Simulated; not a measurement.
# Cu4MgAu, r2SCAN +U: a self-consistent calculation at fixed positions

Program: an electronic-structure code (development build), plane waves with its own PAW datasets. The cell is a known structure type with other elements put in, then strained and with its atoms displaced. It was generated, and needn't be a real material.

## Input

Lengths are in Å, energies in eV and positions fractional. Keys for the starting density, mixing and convergence are left out.

```yaml
crystal:
  lattice:
    - [-0.006584, 3.361982, 3.450577]
    - [3.536151, -0.048447, 3.492441]
    - [3.515807, 3.383502, -0.028104]
  atoms:
    - { symbol: Cu, position: [0.613067, 0.628748, 0.630573] }
    - { symbol: Cu, position: [0.111071, 0.582485, 0.614649] }
    - { symbol: Cu, position: [0.628464, 0.645202, 0.115589] }
    - { symbol: Cu, position: [0.616984, 0.159048, 0.632133] }
    - { symbol: Mg, position: [0.024138, 0.956866, 0.98903] }
    - { symbol: Au, position: [0.307207, 0.190114, 0.221481] }
kpoints:
  mp_grid: { grid: [5, 5, 5], shift: [0.0, 0.0, 0.0] }
magnetization:
  spin_polarized: false
scf:
  occupations: { method: fermi_dirac }
  lower_state_search: "off"
hamiltonian:
  pseudopotentials: { kind: paw }
  xc: r2scan
  hubbard:
    projectors: all-electron-ortho-atomic
    sites: [{ species: Cu, l: d, u: 6.63, j: 0.44 }]
basis:
  ecutwfc: 500
```

## Result

- Free energy: -41613.4640 eV per cell, -6935.5773 eV per atom (its zero depends on the PAW datasets)
- Energy extrapolated to zero smearing: -41613.4312 eV per cell
- Valence electrons: 105
- k-points at the start of the run: 63
- Spin: not polarised

Electrons near each atom are the smooth valence density's integral over a sphere (radii in Å: Cu 1.40, Mg 1.40, Au 1.40). The spheres may overlap, only waves up to 11 Å⁻¹ are summed, and the values aren't ionic charges.

| Atom | Electrons |
|---|---|
| Cu 1 | 18.91 |
| Cu 2 | 18.81 |
| Cu 3 | 18.88 |
| Cu 4 | 18.88 |
| Mg 5 | 8.96 |
| Au 6 | 17.91 |

Eigenvalues of the Hubbard occupation matrices (for one spin):

- Cu 1 3d: 0.99 0.99 0.99 0.99 0.99
- Cu 2 3d: 0.99 0.99 0.99 0.99 0.99
- Cu 3 3d: 0.99 0.99 0.99 0.99 0.99
- Cu 4 3d: 0.99 0.99 0.99 0.99 0.99

Long-wave Fourier components of the smooth valence density, as its integral over the cell times exp(-iG·r), in electrons:

| h k l | d, Å | Re | Im |
|---|---|---|---|
| 0 1 0 | 4.049 | -13.6 | 7.78 |
| 0 0 1 | 4.018 | -11.6 | 10.3 |
| 1 0 0 | 3.983 | -20.3 | 8.20 |
| 1 1 1 | 3.973 | -15.6 | -7.25 |
| 0 1 1 | 3.529 | 5.08 | -4.18 |
| 1 1 0 | 3.485 | -10.1 | -0.30 |
| 1 0 1 | 3.396 | -7.57 | 1.54 |
| 1 2 1 | 2.485 | 11.7 | 19.2 |
| 1 0 -1 | 2.475 | 14.4 | -2.84 |
| 0 1 -1 | 2.457 | 15.8 | 10.6 |
| 1 -1 0 | 2.457 | 13.4 | -7.42 |
| 1 1 2 | 2.438 | 13.0 | 8.53 |
| 2 1 1 | 2.408 | 16.9 | -12.3 |
| 0 2 1 | 2.129 | 11.4 | 24.6 |

This state isn't known to be the ground state.
